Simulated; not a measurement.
# GaPSb2In2, PBE: a self-consistent calculation at fixed positions

Program: an electronic-structure code (development build), plane waves with its own PAW datasets. The cell is a stack of two films. It was generated, and needn't be a real material.

## Input

Lengths are in Å, energies in eV and positions fractional. Keys for the starting density, mixing and convergence are left out.

```yaml
crystal:
  lattice:
    - [4.338766, -0.002068, -0.031066]
    - [2.167592, 3.695822, 0.035783]
    - [-0.089638, 0.170974, 12.04229]
  atoms:
    - { symbol: Ga, position: [0.090305, 0.9299, 0.176746] }
    - { symbol: P, position: [0.042867, 0.973208, 0.031263] }
    - { symbol: Sb, position: [0.990147, 0.661698, 0.459224] }
    - { symbol: Sb, position: [0.309071, 0.000339, 0.807013] }
    - { symbol: In, position: [0.652134, 0.336398, 0.371703] }
    - { symbol: In, position: [0.977535, 0.677123, 0.731848] }
kpoints:
  mp_grid: { grid: [5, 5, 2], shift: [0.5, 0.0, 0.5] }
magnetization:
  spin_polarized: true
scf:
  occupations: { method: fermi_dirac, width: 0.0249 }
hamiltonian:
  pseudopotentials: { kind: paw }
  xc: pbe
basis:
  ecutwfc: 420
```

## Result

- Free energy: -28697.5817 eV per cell, -4782.9303 eV per atom (its zero depends on the PAW datasets)
- Energy extrapolated to zero smearing: -28697.5789 eV per cell
- Valence electrons: 74
- k-points at the start of the run: 25
- Spin: collinear, with every site's spin moment under 0.01 μB

Electrons near each atom are the smooth valence density's integral over a sphere (radii in Å: Ga 1.40, P 1.39, Sb 1.40, In 1.40). The spheres may overlap, only waves up to 11 Å⁻¹ are summed, and the values aren't ionic charges.

| Atom | Electrons |
|---|---|
| Ga 1 | 12.51 |
| P 2 | 5.06 |
| Sb 3 | 13.21 |
| Sb 4 | 13.23 |
| In 5 | 11.56 |
| In 6 | 11.63 |

Long-wave Fourier components of the smooth valence density, as its integral over the cell times exp(-iG·r), in electrons:

| h k l | d, Å | Re | Im |
|---|---|---|---|
| 0 0 1 | 12.038 | -8.64 | 0.97 |
| 0 0 2 | 6.019 | -13.0 | 12.4 |
| 0 0 3 | 4.013 | -15.0 | -27.6 |
| 1 0 0 | 3.743 | 21.3 | -6.59 |
| 1 1 0 | 3.740 | 6.58 | 5.27 |
| 0 1 0 | 3.696 | 7.95 | 13.8 |
| 1 0 -1 | 3.601 | -10.7 | -10.1 |
| 1 1 1 | 3.574 | 8.74 | -35.6 |
| 1 1 -1 | 3.570 | 2.51 | 8.97 |
| 0 1 1 | 3.561 | 11.5 | -0.06 |
| 1 0 1 | 3.547 | 5.37 | -13.7 |
| 0 1 -1 | 3.506 | 25.1 | -3.53 |
| 1 0 -2 | 3.217 | 5.27 | 19.4 |
| 0 1 2 | 3.190 | -3.25 | -8.95 |

This state isn't known to be the ground state.
